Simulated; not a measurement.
# CsHgF3, PBEsol: a self-consistent calculation at fixed positions

Program: an electronic-structure code (development build), plane waves with its own PAW datasets. The cell is a slab in vacuum. It was generated, and needn't be a real material.

## Input

Lengths are in Å, energies in eV and positions fractional. Keys for the starting density, mixing and convergence are left out.

```yaml
crystal:
  lattice:
    - [4.508719, 0.0, 0.0]
    - [0.005203, 4.490705, 0.0]
    - [0.0, 0.0, 21.26148381]
  atoms:
    - { symbol: Cs, position: [0.954727, 0.010669, 0.44518549] }
    - { symbol: Hg, position: [0.500563, 0.483225, 0.55189312] }
    - { symbol: F, position: [0.036885, 0.545913, 0.55245575] }
    - { symbol: F, position: [0.523802, 0.003906, 0.55481451] }
    - { symbol: F, position: [0.515572, 0.502371, 0.44799792] }
kpoints:
  mp_grid: { grid: [4, 4, 1], shift: [0.0, 0.0, 0.0] }
magnetization:
  spin_polarized: false
scf:
  occupations: { method: fermi_dirac }
hamiltonian:
  pseudopotentials: { kind: paw }
  xc: pbesol
basis:
  ecutwfc: 420
```

## Result

- Free energy: -21655.7865 eV per cell, -4331.1573 eV per atom (its zero depends on the PAW datasets)
- Energy extrapolated to zero smearing: -21655.7861 eV per cell
- Valence electrons: 50
- k-points at the start of the run: 10
- Spin: not polarised

Electrons near each atom are the smooth valence density's integral over a sphere (radii in Å: Cs 1.40, Hg 1.40, F 0.96). The spheres may overlap, only waves up to 11 Å⁻¹ are summed, and the values aren't ionic charges.

| Atom | Electrons |
|---|---|
| Cs 1 | 6.68 |
| Hg 2 | 18.47 |
| F 3 | 6.64 |
| F 4 | 6.64 |
| F 5 | 6.65 |

Long-wave Fourier components of the smooth valence density, as its integral over the cell times exp(-iG·r), in electrons:

| h k l | d, Å | Re | Im |
|---|---|---|---|
| 0 0 1 | 21.262 | -46.8 | 5.81 |
| 0 0 2 | 10.631 | 37.8 | -10.9 |
| 0 0 3 | 7.087 | -24.8 | 14.6 |
| 0 0 4 | 5.315 | 10.2 | -16.6 |
| 1 0 0 | 4.509 | -17.2 | 1.66 |
| 0 1 0 | 4.491 | -16.6 | -0.25 |
| 1 0 1 | 4.411 | 17.0 | -6.24 |
| 1 0 -1 | 4.411 | 15.4 | 3.18 |
| 0 1 1 | 4.394 | 15.6 | -4.21 |
| 0 1 -1 | 4.394 | 15.8 | 4.65 |
| 0 0 5 | 4.252 | 3.61 | 16.5 |
| 1 0 2 | 4.151 | -14.9 | 9.71 |
| 1 0 -2 | 4.151 | -11.9 | -7.36 |
| 0 1 2 | 4.137 | -13.0 | 7.89 |

This state isn't known to be the ground state.
